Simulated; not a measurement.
# RbO2Yb, a composed functional: a self-consistent calculation at fixed positions

Program: an electronic-structure code (development build), plane waves with its own PAW datasets. The cell matches entry 1528052 of the Crystallography Open Database, at 1.023 times its volume per atom.

## Input

Lengths are in Å, energies in eV and positions fractional. Keys for the starting density, mixing and convergence are left out.

```yaml
crystal:
  lattice:
    - [1.718145, 2.975908, 0.0]
    - [-1.718145, 2.975908, 0.0]
    - [0.0, -1.983938, 6.462774]
  atoms:
    - { symbol: Rb, position: [0.0, 0.0, 0.0] }
    - { symbol: O, position: [0.223, 0.223, 0.669] }
    - { symbol: O, position: [0.777, 0.777, 0.331] }
    - { symbol: Yb, position: [0.5, 0.5, 0.5], spin: 1.0 }
kpoints:
  mp_grid: { grid: [6, 6, 3], shift: [0, 0, 0] }
magnetization:
  spin_polarized: true
scf:
  occupations: { method: fermi_dirac }
hamiltonian:
  pseudopotentials: { kind: paw }
  xc: { preset: r2scan0, exx: 0.124 }
basis:
  ecutwfc: 500
```

## Result

- Free energy: -18223.7301 eV per cell, -4555.9325 eV per atom (its zero depends on the PAW datasets)
- Energy extrapolated to zero smearing: -18223.7301 eV per cell
- Valence electrons: 45
- k-points at the start of the run: 34
- Spin: collinear
- Total spin moment of the cell: about 1.0 μB

Electrons near each atom are the smooth valence density's integral over a sphere (radii in Å: Rb 1.40, O 0.95, Yb 1.40). The spheres may overlap, only waves up to 11 Å⁻¹ are summed, and the values aren't ionic charges. The spin moments are the program's own, from other spheres that don't overlap.

| Atom | Electrons | Spin moment, μB |
|---|---|---|
| Rb 1 | 7.52 | 0.00 |
| O 2 | 5.73 | 0.01 |
| O 3 | 5.73 | 0.01 |
| Yb 4 | 22.08 | 0.97 |

Long-wave Fourier components of the smooth valence density, as the integral over the cell of the density times exp(-iG·r), in electrons:

| h k l | d, Å | Re | Im |
|---|---|---|---|
| 0 0 1 | 6.463 | -19.9 | 0.00 |
| 0 0 2 | 3.231 | 16.4 | 0.00 |
| 0 1 0 | 2.942 | -10.4 | 0.00 |
| 1 0 0 | 2.942 | -10.4 | 0.00 |
| 1 1 -1 | 2.942 | -10.4 | 0.00 |
| 0 1 -1 | 2.845 | 11.2 | 0.00 |
| 1 0 -1 | 2.845 | 11.2 | 0.00 |
| 1 1 0 | 2.845 | 11.2 | 0.00 |
| 0 1 1 | 2.536 | 24.2 | 0.00 |
| 1 0 1 | 2.536 | 24.2 | 0.00 |
| 1 1 -2 | 2.536 | 24.2 | 0.00 |
| 0 1 -2 | 2.361 | -5.39 | 0.00 |
| 1 0 -2 | 2.361 | -5.39 | 0.00 |
| 1 1 1 | 2.361 | -5.39 | 0.00 |

This state isn't known to be the ground state.
